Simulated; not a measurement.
# Au4Pr2, PBEsol: a self-consistent calculation at fixed positions

Program: an electronic-structure code (development build), plane waves with its own PAW datasets. The cell matches entry 1510458 of the Crystallography Open Database, at 0.981 times its volume per atom.

## Input

Lengths are in Å, energies in eV and positions fractional. Keys for the starting density, mixing and convergence are left out.

```yaml
crystal:
  lattice:
    - [-2.32117259, 3.49765733, 4.06304569]
    - [2.32117259, -3.49765733, 4.06304569]
    - [2.32117259, 3.49765733, -4.06304569]
  atoms:
    - { symbol: Au, position: [0.216, 0.165, 0.051] }
    - { symbol: Au, position: [0.614, 0.165, 0.449] }
    - { symbol: Au, position: [0.784, 0.835, 0.949] }
    - { symbol: Au, position: [0.386, 0.835, 0.551] }
    - { symbol: Pr, position: [0.788, 0.538, 0.25] }
    - { symbol: Pr, position: [0.212, 0.462, 0.75] }
kpoints:
  mp_grid: { grid: [4, 5, 5], shift: [0.5, 0.5, 0.0] }
magnetization:
  spin_polarized: false
scf:
  occupations: { method: fermi_dirac, width: 0.0357 }
  lower_state_search: "off"
hamiltonian:
  pseudopotentials: { kind: paw }
  xc: pbesol
basis:
  ecutwfc: 420
```

## Result

- Free energy: -65714.1621 eV per cell, -10952.3604 eV per atom (its zero depends on the PAW datasets)
- Energy extrapolated to zero smearing: -65714.0793 eV per cell
- Valence electrons: 102
- k-points at the start of the run: 50
- Spin: not polarised

Electrons near each atom are the smooth valence density's integral over a sphere (radii in Å: Au 1.40, Pr 1.40). The spheres may overlap, only waves up to 11 Å⁻¹ are summed, and the values aren't ionic charges.

| Atom | Electrons |
|---|---|
| Au 1 | 17.97 |
| Au 2 | 17.97 |
| Au 3 | 17.97 |
| Au 4 | 17.97 |
| Pr 5 | 10.38 |
| Pr 6 | 10.38 |

Long-wave Fourier components of the smooth valence density, as its integral over the cell times exp(-iG·r), in electrons:

| h k l | d, Å | Re | Im |
|---|---|---|---|
| 0 1 -1 | 5.301 | 13.0 | 0.00 |
| 1 0 0 | 5.301 | -13.0 | 0.00 |
| 1 1 -1 | 4.063 | -13.8 | 0.00 |
| 0 1 0 | 4.031 | 14.1 | 0.00 |
| 1 0 -1 | 4.031 | 14.1 | 0.00 |
| 1 -1 1 | 3.498 | 28.8 | 0.00 |
| 0 2 -1 | 2.801 | 16.6 | 0.00 |
| 1 1 0 | 2.801 | -16.6 | 0.00 |
| 1 1 -2 | 2.801 | 16.6 | 0.00 |
| 2 0 -1 | 2.801 | -16.6 | 0.00 |
| 0 2 -2 | 2.651 | -24.2 | 0.00 |
| 2 0 0 | 2.651 | -24.2 | 0.00 |
| 0 1 -2 | 2.642 | 25.7 | 0.00 |
| 1 0 1 | 2.642 | 25.7 | 0.00 |

This state isn't known to be the ground state.
